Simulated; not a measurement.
# BaAlGeH, a composed functional: a self-consistent calculation at fixed positions

Program: an electronic-structure code (development build), plane waves with its own PAW datasets. The cell is strained, with displaced atoms. It was generated, and needn't be a real material.

## Input

Lengths are in Å, energies in eV and positions fractional. Keys for the starting density, mixing and convergence are left out.

```yaml
crystal:
  lattice:
    - [2.232459, 3.886759, -0.013238]
    - [-2.225521, 3.882753, -0.008696]
    - [-0.005453, -0.015203, 5.285726]
  atoms:
    - { symbol: Ba, position: [0.062115, 0.967751, 0.945624] }
    - { symbol: Al, position: [0.649288, 0.692156, 0.536909] }
    - { symbol: Ge, position: [0.340939, 0.355736, 0.433343] }
    - { symbol: H, position: [0.628675, 0.69191, 0.888215] }
kpoints:
  mp_grid: { grid: [3, 3, 2], shift: [0, 0, 0] }
magnetization:
  spin_polarized: false
scf:
  occupations: { method: fermi_dirac }
hamiltonian:
  pseudopotentials: { kind: paw }
  xc: { preset: r2scan0, exx: 0.193 }
basis:
  ecutwfc: 500
```

## Result

The hybrid ran on the mesh above. Its free energy and density were then corrected to a 5×5×4 mesh, by adding the change that an r2SCAN run showed between the two meshes.

- Free energy: -10825.0333 eV per cell, -2706.2583 eV per atom (its zero depends on the PAW datasets)
- Valence electrons: 28
- k-points at the start of the run: 10
- Spin: not polarised

Electrons near each atom are the smooth valence density's integral over a sphere (radii in Å: Ba 1.40, Al 1.40, Ge 1.40, H 0.66). The spheres may overlap, only waves up to 11 Å⁻¹ are summed, and the values aren't ionic charges.

| Atom | Electrons |
|---|---|
| Ba 1 | 7.39 |
| Al 2 | 2.03 |
| Ge 3 | 12.95 |
| H 4 | 0.69 |

Long-wave Fourier components of the smooth valence density, as its integral over the cell times exp(-iG·r), in electrons:

| h k l | d, Å | Re | Im |
|---|---|---|---|
| 0 0 1 | 5.286 | -5.90 | -1.74 |
| 1 1 0 | 3.885 | 0.28 | 7.94 |
| 1 0 0 | 3.870 | -2.65 | -9.78 |
| 0 1 0 | 3.864 | -2.69 | -5.98 |
| 1 1 -1 | 3.139 | 1.79 | -11.6 |
| 1 0 -1 | 3.129 | 11.4 | 3.47 |
| 1 1 1 | 3.122 | 11.0 | -7.05 |
| 0 1 -1 | 3.121 | 13.0 | 4.41 |
| 0 1 1 | 3.118 | 4.88 | 11.3 |
| 1 0 1 | 3.115 | 4.54 | 9.20 |
| 0 0 2 | 2.643 | 8.23 | 8.80 |
| 2 1 0 | 2.241 | 9.53 | -2.54 |
| 1 2 0 | 2.238 | 9.56 | -2.56 |
| 1 -1 0 | 2.229 | 9.61 | 0.08 |

This state isn't known to be the ground state.
